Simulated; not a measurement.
# Cm2O4, PBE +U: a self-consistent calculation at fixed positions

Program: an electronic-structure code (development build), plane waves with its own PAW datasets. The cell is a known structure type with other elements put in, at an estimated volume. It was generated, and needn't be a real material.

## Input

Lengths are in Å, energies in eV and positions fractional. Keys for the starting density, mixing and convergence are left out.

```yaml
crystal:
  lattice:
    - [2.73792251, 2.73792251, 0.0]
    - [-2.73792251, 2.73792251, 0.0]
    - [0.0, 0.0, 5.47584503]
  atoms:
    - { symbol: Cm, position: [0.0, 0.0, 0.0], spin: 6.0 }
    - { symbol: Cm, position: [0.5, 0.5, 0.5], spin: 6.0 }
    - { symbol: O, position: [0.5, 0.0, 0.25] }
    - { symbol: O, position: [0.0, 0.5, 0.75] }
    - { symbol: O, position: [0.5, 0.0, 0.75] }
    - { symbol: O, position: [0.0, 0.5, 0.25] }
kpoints:
  mp_grid: { grid: [5, 5, 4], shift: [0.0, 0.0, 0.5] }
magnetization:
  spin_polarized: true
scf:
  occupations: { method: fermi_dirac }
hamiltonian:
  pseudopotentials: { kind: paw }
  xc: pbe
  hubbard:
    projectors: all-electron-ortho-atomic
    sites: [{ species: Cm, l: f, u_eff: 2.92 }]
basis:
  ecutwfc: 420
```

## Result

- Free energy: -34663.6653 eV per cell, -5777.2775 eV per atom (its zero depends on the PAW datasets)
- Energy extrapolated to zero smearing: -34663.6011 eV per cell
- Valence electrons: 60
- k-points at the start of the run: 12
- Spin: collinear
- Total spin moment of the cell: about 12.0 μB

Electrons near each atom are the smooth valence density's integral over a sphere (radii in Å: Cm 1.40, O 0.95). The spheres may overlap, only waves up to 11 Å⁻¹ are summed, and the values aren't ionic charges. The spin moments are the program's own, from other spheres that don't overlap.

| Atom | Electrons | Spin moment, μB |
|---|---|---|
| Cm 1 | 15.41 | 6.13 |
| Cm 2 | 15.41 | 6.13 |
| O 3 | 5.64 | -0.30 |
| O 4 | 5.64 | -0.30 |
| O 5 | 5.64 | -0.30 |
| O 6 | 5.64 | -0.30 |

Long-wave Fourier components of the smooth valence density, as its integral over the cell times exp(-iG·r), in electrons:

| h k l | d, Å | Re | Im |
|---|---|---|---|
| 0 1 1 | 3.162 | 20.1 | 0.00 |
| 0 1 -1 | 3.162 | 20.1 | 0.00 |
| 1 0 1 | 3.162 | 20.1 | 0.00 |
| 1 0 -1 | 3.162 | 20.1 | 0.00 |
| 0 0 2 | 2.738 | 0.33 | 0.00 |
| 1 1 0 | 2.738 | 0.34 | 0.00 |
| 1 -1 0 | 2.738 | 0.34 | 0.00 |
| 1 1 2 | 1.936 | 21.7 | 0.00 |
| 1 1 -2 | 1.936 | 21.7 | 0.00 |
| 1 -1 2 | 1.936 | 21.7 | 0.00 |
| 1 -1 -2 | 1.936 | 21.7 | 0.00 |
| 0 2 0 | 1.936 | 21.7 | 0.00 |
| 2 0 0 | 1.936 | 21.7 | 0.00 |
| 0 1 3 | 1.651 | 7.09 | 0.00 |

This state isn't known to be the ground state. An open f shell has many self-consistent states, and a run often ends in a higher one.
